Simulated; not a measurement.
# As4B4Y2, PBE: a self-consistent calculation at fixed positions

Program: an electronic-structure code (development build), plane waves with its own PAW datasets. The cell is a known structure type with other elements put in, then strained and with its atoms displaced. It was generated, and needn't be a real material.

## Input

Lengths are in Å, energies in eV and positions fractional. Keys for the starting density, mixing and convergence are left out.

```yaml
crystal:
  lattice:
    - [-0.048641, 4.798426, 3.277208]
    - [0.048138, -4.720152, 3.151352]
    - [5.979639, -0.09582, -3.214754]
  atoms:
    - { symbol: As, position: [0.717483, 0.531043, 0.01644] }
    - { symbol: As, position: [0.936795, 0.707307, 0.450549] }
    - { symbol: As, position: [0.290244, 0.505493, 0.993031] }
    - { symbol: As, position: [0.991335, 0.254885, 0.502014] }
    - { symbol: B, position: [0.677897, 0.77905, 0.242746] }
    - { symbol: B, position: [0.081594, 0.481522, 0.238729] }
    - { symbol: B, position: [0.271731, 0.152773, 0.735937] }
    - { symbol: B, position: [0.984065, 0.542109, 0.781633] }
    - { symbol: "Y", position: [0.370817, 0.115839, 0.280543] }
    - { symbol: "Y", position: [0.57095, 0.841146, 0.721899] }
kpoints:
  mp_grid: { grid: [4, 4, 3], shift: [0.0, 0.0, 0.0] }
magnetization:
  spin_polarized: false
scf:
  occupations: { method: fermi_dirac }
  lower_state_search: "off"
hamiltonian:
  pseudopotentials: { kind: paw }
  xc: pbe
basis:
  ecutwfc: 420
```

## Result

- Free energy: -27737.8143 eV per cell, -2773.7814 eV per atom (its zero depends on the PAW datasets)
- Energy extrapolated to zero smearing: -27737.7288 eV per cell
- Valence electrons: 94
- k-points at the start of the run: 26
- Spin: not polarised

Electrons near each atom are the smooth valence density's integral over a sphere (radii in Å: As 1.40, B 1.15, Y 1.40). The spheres may overlap, only waves up to 11 Å⁻¹ are summed, and the values aren't ionic charges.

| Atom | Electrons |
|---|---|
| As 1 | 14.42 |
| As 2 | 14.34 |
| As 3 | 14.52 |
| As 4 | 14.14 |
| B 5 | 3.06 |
| B 6 | 2.48 |
| B 7 | 2.50 |
| B 8 | 2.55 |
| Y 9 | 8.69 |
| Y 10 | 8.70 |

Long-wave Fourier components of the smooth valence density, as its integral over the cell times exp(-iG·r), in electrons:

| h k l | d, Å | Re | Im |
|---|---|---|---|
| 0 0 1 | 5.979 | -2.11 | -4.68 |
| 1 0 -1 | 4.934 | -23.9 | -0.44 |
| 1 0 0 | 4.894 | 8.93 | 2.30 |
| 0 1 0 | 4.838 | -21.3 | 4.50 |
| 0 1 -1 | 4.798 | -19.5 | 2.93 |
| 1 -1 0 | 4.758 | 6.40 | 0.98 |
| 1 -1 -1 | 3.759 | 19.7 | 2.06 |
| 1 -1 1 | 3.688 | -7.28 | -1.49 |
| 1 0 -2 | 3.221 | 17.4 | -0.35 |
| 1 1 -1 | 3.213 | 6.32 | 0.02 |
| 0 1 1 | 3.195 | -22.0 | 4.33 |
| 1 0 1 | 3.188 | -23.7 | -7.07 |
| 0 1 -2 | 3.161 | -24.7 | -0.91 |
| 0 0 2 | 2.989 | 23.0 | 4.54 |

This state isn't known to be the ground state.
